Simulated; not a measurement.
# InSmAg2, PBE: a self-consistent calculation at fixed positions

Program: an electronic-structure code (development build), plane waves with its own PAW datasets. The cell is strained, with displaced atoms. It was generated, and needn't be a real material.

## Input

Lengths are in Å, energies in eV and positions fractional. Keys for the starting density, mixing and convergence are left out.

```yaml
crystal:
  lattice:
    - [0.035204, 3.412648, 3.42425]
    - [3.465483, 0.029631, 3.429822]
    - [3.514663, 3.4674, -0.019549]
  atoms:
    - { symbol: In, position: [0.008834, 0.003075, 0.015506] }
    - { symbol: Sm, position: [0.467713, 0.509486, 0.517073] }
    - { symbol: Ag, position: [0.260617, 0.272018, 0.264676] }
    - { symbol: Ag, position: [0.761083, 0.743346, 0.751447] }
kpoints:
  mp_grid: { grid: [5, 5, 5], shift: [0.0, 0.0, 0.0] }
magnetization:
  spin_polarized: false
scf:
  occupations: { method: fermi_dirac }
  lower_state_search: "off"
hamiltonian:
  pseudopotentials: { kind: paw }
  xc: pbe
basis:
  ecutwfc: 420
```

## Result

- Free energy: -29019.9194 eV per cell, -7254.9798 eV per atom (its zero depends on the PAW datasets)
- Energy extrapolated to zero smearing: -29019.5198 eV per cell
- Valence electrons: 67
- k-points at the start of the run: 63
- Spin: not polarised

Electrons near each atom are the smooth valence density's integral over a sphere (radii in Å: In 1.40, Sm 1.40, Ag 1.40). The spheres may overlap, only waves up to 11 Å⁻¹ are summed, and the values aren't ionic charges.

| Atom | Electrons |
|---|---|
| In 1 | 11.54 |
| Sm 2 | 13.82 |
| Ag 3 | 18.18 |
| Ag 4 | 18.18 |

Long-wave Fourier components of the smooth valence density, as its integral over the cell times exp(-iG·r), in electrons:

| h k l | d, Å | Re | Im |
|---|---|---|---|
| 0 0 1 | 4.025 | -2.83 | 0.33 |
| 1 1 1 | 3.994 | 2.11 | -2.65 |
| 0 1 0 | 3.949 | -4.21 | 0.60 |
| 1 0 0 | 3.941 | -1.30 | -2.71 |
| 0 1 1 | 3.472 | -9.23 | 0.09 |
| 1 1 0 | 3.437 | -9.23 | 3.98 |
| 1 0 1 | 3.424 | -9.32 | 2.93 |
| 1 1 2 | 2.468 | 33.4 | -6.68 |
| 1 0 -1 | 2.447 | 33.8 | 1.97 |
| 1 2 1 | 2.438 | 32.9 | -5.72 |
| 0 1 -1 | 2.435 | 33.9 | 0.85 |
| 2 1 1 | 2.417 | 32.6 | -4.60 |
| 1 -1 0 | 2.409 | 33.2 | 1.11 |
| 0 1 2 | 2.107 | 2.65 | -0.03 |

This state isn't known to be the ground state.
